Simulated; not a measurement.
# H8Cl2N4Zn, a composed functional: a self-consistent calculation at fixed positions

Program: an electronic-structure code (development build), plane waves with its own PAW datasets. The cell is a slab in vacuum. It was generated, and needn't be a real material.

## Input

Lengths are in Å, energies in eV and positions fractional. Keys for the starting density, mixing and convergence are left out.

```yaml
crystal:
  lattice:
    - [6.009172, 0.0, 0.0]
    - [0.821974, -5.992566, 0.0]
    - [0.0, 0.0, 19.74235978]
  atoms:
    - { symbol: H, position: [0.076753, 0.398696, 0.52478005] }
    - { symbol: H, position: [0.767144, 0.08433, 0.54084802] }
    - { symbol: H, position: [0.095005, 0.753202, 0.53945623] }
    - { symbol: H, position: [0.404713, 0.078593, 0.52544262] }
    - { symbol: Cl, position: [0.302004, 0.312908, 0.43174592] }
    - { symbol: Cl, position: [0.7311, 0.731562, 0.43223767] }
    - { symbol: "N", position: [0.950568, 0.325846, 0.55368466] }
    - { symbol: "N", position: [0.833215, 0.210015, 0.50880073] }
    - { symbol: "N", position: [0.210539, 0.826508, 0.50814657] }
    - { symbol: "N", position: [0.336637, 0.938413, 0.55618548] }
    - { symbol: H, position: [0.836028, 0.477946, 0.5694537] }
    - { symbol: H, position: [0.681071, 0.324922, 0.49732675] }
    - { symbol: H, position: [0.325946, 0.680705, 0.49810061] }
    - { symbol: H, position: [0.485011, 0.82819, 0.56649219] }
    - { symbol: Zn, position: [0.022504, 0.015925, 0.4305463] }
kpoints:
  mp_grid: { grid: [3, 3, 1], shift: [0.0, 0.0, 0.0] }
magnetization:
  spin_polarized: false
scf:
  occupations: { method: fermi_dirac, width: 0.1027 }
  lower_state_search: "off"
hamiltonian:
  pseudopotentials: { kind: paw }
  xc: { exchange: { pbe: 0.17, slater: 0.83 }, correlation: pbe }
efield:
  axis: 3
  dipole_correction: true
basis:
  ecutwfc: 420
```

## Result

- Free energy: -6904.8649 eV per cell, -460.3243 eV per atom (its zero depends on the PAW datasets)
- Energy extrapolated to zero smearing: -6904.8649 eV per cell
- Valence electrons: 54
- k-points at the start of the run: 5
- Spin: not polarised

Electrons near each atom are the smooth valence density's integral over a sphere (radii in Å: H 0.66, Cl 1.28, N 1.02, Zn 1.40). The spheres may overlap, only waves up to 11 Å⁻¹ are summed, and the values aren't ionic charges.

| Atom | Electrons |
|---|---|
| H 1 | 0.83 |
| H 2 | 0.81 |
| H 3 | 0.86 |
| H 4 | 0.73 |
| Cl 5 | 6.09 |
| Cl 6 | 6.07 |
| N 7 | 5.41 |
| N 8 | 5.42 |
| N 9 | 5.38 |
| N 10 | 5.29 |
| H 11 | 0.80 |
| H 12 | 0.82 |
| H 13 | 0.87 |
| H 14 | 0.89 |
| Zn 15 | 10.96 |

Long-wave Fourier components of the smooth valence density, as its integral over the cell times exp(-iG·r), in electrons:

| h k l | d, Å | Re | Im |
|---|---|---|---|
| 0 0 1 | 19.742 | -50.1 | -5.31 |
| 0 0 2 | 9.871 | 39.5 | 8.83 |
| 0 0 3 | 6.581 | -25.0 | -9.46 |
| 0 1 0 | 5.993 | 12.6 | -3.31 |
| 1 0 0 | 5.953 | 13.0 | -4.16 |
| 0 1 1 | 5.734 | -11.3 | 1.04 |
| 0 1 -1 | 5.734 | -12.1 | 5.19 |
| 1 0 1 | 5.700 | -11.8 | 1.55 |
| 1 0 -1 | 5.700 | -12.3 | 6.20 |
| 0 1 2 | 5.122 | 8.39 | 1.13 |
| 0 1 -2 | 5.122 | 9.95 | -6.26 |
| 1 0 2 | 5.098 | 8.97 | 1.04 |
| 1 0 -2 | 5.098 | 10.1 | -7.19 |
| 0 0 4 | 4.936 | 10.1 | 7.18 |

This state isn't known to be the ground state.
